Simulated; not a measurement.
# Ti2Ge2Lu2, HSE06: a self-consistent calculation at fixed positions

Program: an electronic-structure code (development build), plane waves with its own PAW datasets. The cell is a known structure type with other elements put in, at an estimated volume. It was generated, and needn't be a real material.

## Input

Lengths are in Å, energies in eV and positions fractional. Keys for the starting density, mixing and convergence are left out.

```yaml
crystal:
  lattice:
    - [3.977576, 0.0, 0.0]
    - [0.0, 3.977576, 0.0]
    - [0.0, 0.0, 7.480616]
  atoms:
    - { symbol: Ti, position: [0.75, 0.25, 0.0], spin: 1.0 }
    - { symbol: Ti, position: [0.25, 0.75, 0.0], spin: 1.0 }
    - { symbol: Ge, position: [0.25, 0.25, 0.2491] }
    - { symbol: Ge, position: [0.75, 0.75, 0.7509] }
    - { symbol: Lu, position: [0.25, 0.25, 0.6569] }
    - { symbol: Lu, position: [0.75, 0.75, 0.3431] }
kpoints:
  mp_grid: { grid: [3, 3, 1], shift: [0, 0, 0] }
magnetization:
  spin_polarized: true
scf:
  occupations: { method: fermi_dirac }
hamiltonian:
  pseudopotentials: { kind: paw }
  xc: hse06
basis:
  ecutwfc: 420
```

## Result

The hybrid ran on the mesh above. Its free energy and density were then corrected to a 5×5×3 mesh, by adding the change that a PBE run showed between the two meshes.

- Free energy: -43058.9709 eV per cell, -7176.4952 eV per atom (its zero depends on the PAW datasets)
- Valence electrons: 102
- k-points at the start of the run: 3
- Spin: collinear
- Total spin moment of the cell: about 0.2 μB

Electrons near each atom are the smooth valence density's integral over a sphere (radii in Å: Ti 1.40, Ge 1.40, Lu 1.40). The spheres may overlap, only waves up to 11 Å⁻¹ are summed, and the values aren't ionic charges. The spin moments are the program's own, from other spheres that don't overlap.

| Atom | Electrons | Spin moment, μB |
|---|---|---|
| Ti 1 | 10.92 | 0.64 |
| Ti 2 | 10.92 | 0.64 |
| Ge 3 | 13.28 | -0.01 |
| Ge 4 | 13.28 | -0.01 |
| Lu 5 | 22.85 | -0.09 |
| Lu 6 | 22.85 | -0.09 |

Long-wave Fourier components of the smooth valence density, as its integral over the cell times exp(-iG·r), in electrons:

| h k l | d, Å | Re | Im |
|---|---|---|---|
| 0 0 1 | 7.481 | -3.56 | 0.00 |
| 0 0 2 | 3.740 | -20.0 | 0.00 |
| 0 1 1 | 3.512 | 9.97 | 0.00 |
| 0 1 -1 | 3.512 | -9.97 | 0.00 |
| 1 0 1 | 3.512 | 9.97 | 0.00 |
| 1 0 -1 | 3.512 | -9.97 | 0.00 |
| 1 1 0 | 2.813 | -38.1 | 0.00 |
| 1 -1 0 | 2.813 | 38.1 | 0.00 |
| 0 1 2 | 2.725 | -29.8 | 0.00 |
| 0 1 -2 | 2.725 | 29.8 | 0.00 |
| 1 0 2 | 2.725 | -29.8 | 0.00 |
| 1 0 -2 | 2.725 | 29.8 | 0.00 |
| 1 1 1 | 2.633 | 30.2 | 0.00 |
| 1 1 -1 | 2.633 | 30.2 | 0.00 |

This state isn't known to be the ground state.
